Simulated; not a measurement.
# InMg3, PBE: a self-consistent calculation at fixed positions

Program: an electronic-structure code (development build), plane waves with its own PAW datasets. The cell is a known structure type with other elements put in, at an estimated volume. It was generated, and needn't be a real material.

## Input

Lengths are in Å, energies in eV and positions fractional. Keys for the starting density, mixing and convergence are left out.

```yaml
crystal:
  lattice:
    - [0.0, 4.685655, 0.0]
    - [4.685655, 0.0, 0.0]
    - [2.342828, 2.342828, -4.539726]
  atoms:
    - { symbol: In, position: [0.0, 0.0, 0.0] }
    - { symbol: Mg, position: [0.5, 0.5, 0.0] }
    - { symbol: Mg, position: [0.25, 0.75, 0.5] }
    - { symbol: Mg, position: [0.75, 0.25, 0.5] }
kpoints:
  mp_grid: { grid: [4, 4, 4], shift: [0.0, 0.0, 0.5] }
magnetization:
  spin_polarized: false
scf:
  occupations: { method: gaussian, width: 0.2092 }
  lower_state_search: "off"
hamiltonian:
  pseudopotentials: { kind: paw }
  xc: pbe
basis:
  ecutwfc: 420
```

## Result

- Free energy: -11369.3798 eV per cell, -2842.3449 eV per atom (its zero depends on the PAW datasets)
- Energy extrapolated to zero smearing: -11369.3534 eV per cell
- Valence electrons: 43
- k-points at the start of the run: 11
- Spin: not polarised

Electrons near each atom are the smooth valence density's integral over a sphere (radii in Å: In 1.40, Mg 1.40). The spheres may overlap, only waves up to 11 Å⁻¹ are summed, and the values aren't ionic charges.

| Atom | Electrons |
|---|---|
| In 1 | 11.39 |
| Mg 2 | 8.80 |
| Mg 3 | 8.78 |
| Mg 4 | 8.78 |

Long-wave Fourier components of the smooth valence density, as the integral over the cell of the density times exp(-iG·r), in electrons:

| h k l | d, Å | Re | Im |
|---|---|---|---|
| 0 0 1 | 4.540 | 1.72 | 0.00 |
| 0 1 0 | 4.164 | 1.49 | 0.00 |
| 0 1 1 | 4.164 | 1.49 | 0.00 |
| 1 0 0 | 4.164 | 1.49 | 0.00 |
| 1 0 1 | 4.164 | 1.49 | 0.00 |
| 1 1 1 | 3.313 | 0.88 | 0.00 |
| 1 -1 0 | 3.313 | 0.88 | 0.00 |
| 1 1 0 | 2.676 | 26.8 | 0.00 |
| 1 1 2 | 2.676 | 26.8 | 0.00 |
| 1 -1 1 | 2.676 | 26.8 | 0.00 |
| 1 -1 -1 | 2.676 | 26.8 | 0.00 |
| 0 1 2 | 2.542 | -0.14 | 0.00 |
| 0 1 -1 | 2.542 | -0.14 | 0.00 |
| 1 0 2 | 2.542 | -0.14 | 0.00 |

This state isn't known to be the ground state.
